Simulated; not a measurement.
# O3FRh2, HSE06: a self-consistent calculation at fixed positions

Program: an electronic-structure code (development build), plane waves with its own PAW datasets. The cell is a crystal's, with a point defect. It was generated, and needn't be a real material.

## Input

Lengths are in Å, energies in eV and positions fractional. Keys for the starting density, mixing and convergence are left out.

```yaml
crystal:
  lattice:
    - [4.678286, 0.002379, 0.002677]
    - [0.002379, 4.68085, 0.003698]
    - [0.001843, 0.002545, 3.223586]
  atoms:
    - { symbol: O, position: [0.315193, 0.312946, 0.013003] }
    - { symbol: F, position: [0.178044, 0.756612, 0.487723] }
    - { symbol: O, position: [0.70302, 0.698074, 0.009156] }
    - { symbol: O, position: [0.843994, 0.180553, 0.485034] }
    - { symbol: Rh, position: [0.00357, 0.039891, 0.024993], spin: 1.0 }
    - { symbol: Rh, position: [0.510464, 0.502347, 0.510662], spin: 1.0 }
kpoints:
  mp_grid: { grid: [2, 2, 3], shift: [0, 0, 0] }
magnetization:
  spin_polarized: true
scf:
  occupations: { method: fermi_dirac }
hamiltonian:
  pseudopotentials: { kind: paw }
  xc: hse06
total_charge: -1
basis:
  ecutwfc: 420
```

## Result

The hybrid ran on the mesh above. Its free energy and density were then corrected to a 4×4×6 mesh, by adding the change that a PBE run showed between the two meshes.

- Free energy: -15303.0184 eV per cell, -2550.5031 eV per atom (its zero depends on the PAW datasets)
- Valence electrons: 60
- k-points at the start of the run: 8
- Spin: collinear
- Total spin moment of the cell: about 0.0 μB

Electrons near each atom are the smooth valence density's integral over a sphere (radii in Å: O 0.95, F 0.96, Rh 1.40). The spheres may overlap, only waves up to 11 Å⁻¹ are summed, and the values aren't ionic charges. The spin moments are the program's own, from other spheres that don't overlap.

| Atom | Electrons | Spin moment, μB |
|---|---|---|
| O 1 | 5.78 | -0.01 |
| F 2 | 6.80 | 0.00 |
| O 3 | 5.71 | 0.00 |
| O 4 | 5.84 | 0.02 |
| Rh 5 | 16.86 | 0.00 |
| Rh 6 | 16.56 | 0.00 |

Long-wave Fourier components of the smooth valence density, as its integral over the cell times exp(-iG·r), in electrons:

| h k l | d, Å | Re | Im |
|---|---|---|---|
| 0 1 0 | 4.681 | -1.77 | -1.59 |
| 1 0 0 | 4.678 | 2.01 | -0.36 |
| 1 1 0 | 3.311 | 24.8 | -1.73 |
| 1 -1 0 | 3.307 | 24.3 | 3.15 |
| 0 0 1 | 3.224 | -0.91 | -2.54 |
| 0 1 1 | 2.657 | 13.4 | -5.76 |
| 1 0 1 | 2.656 | 11.4 | -1.84 |
| 1 0 -1 | 2.653 | 11.8 | 2.76 |
| 0 1 -1 | 2.653 | 14.2 | -1.66 |
| 0 2 0 | 2.340 | 3.16 | -6.29 |
| 2 0 0 | 2.339 | 6.81 | -1.08 |
| 1 1 1 | 2.312 | -13.6 | -3.32 |
| 1 -1 -1 | 2.309 | 12.3 | 1.83 |
| 1 -1 1 | 2.308 | 13.1 | 0.45 |

This state isn't known to be the ground state.
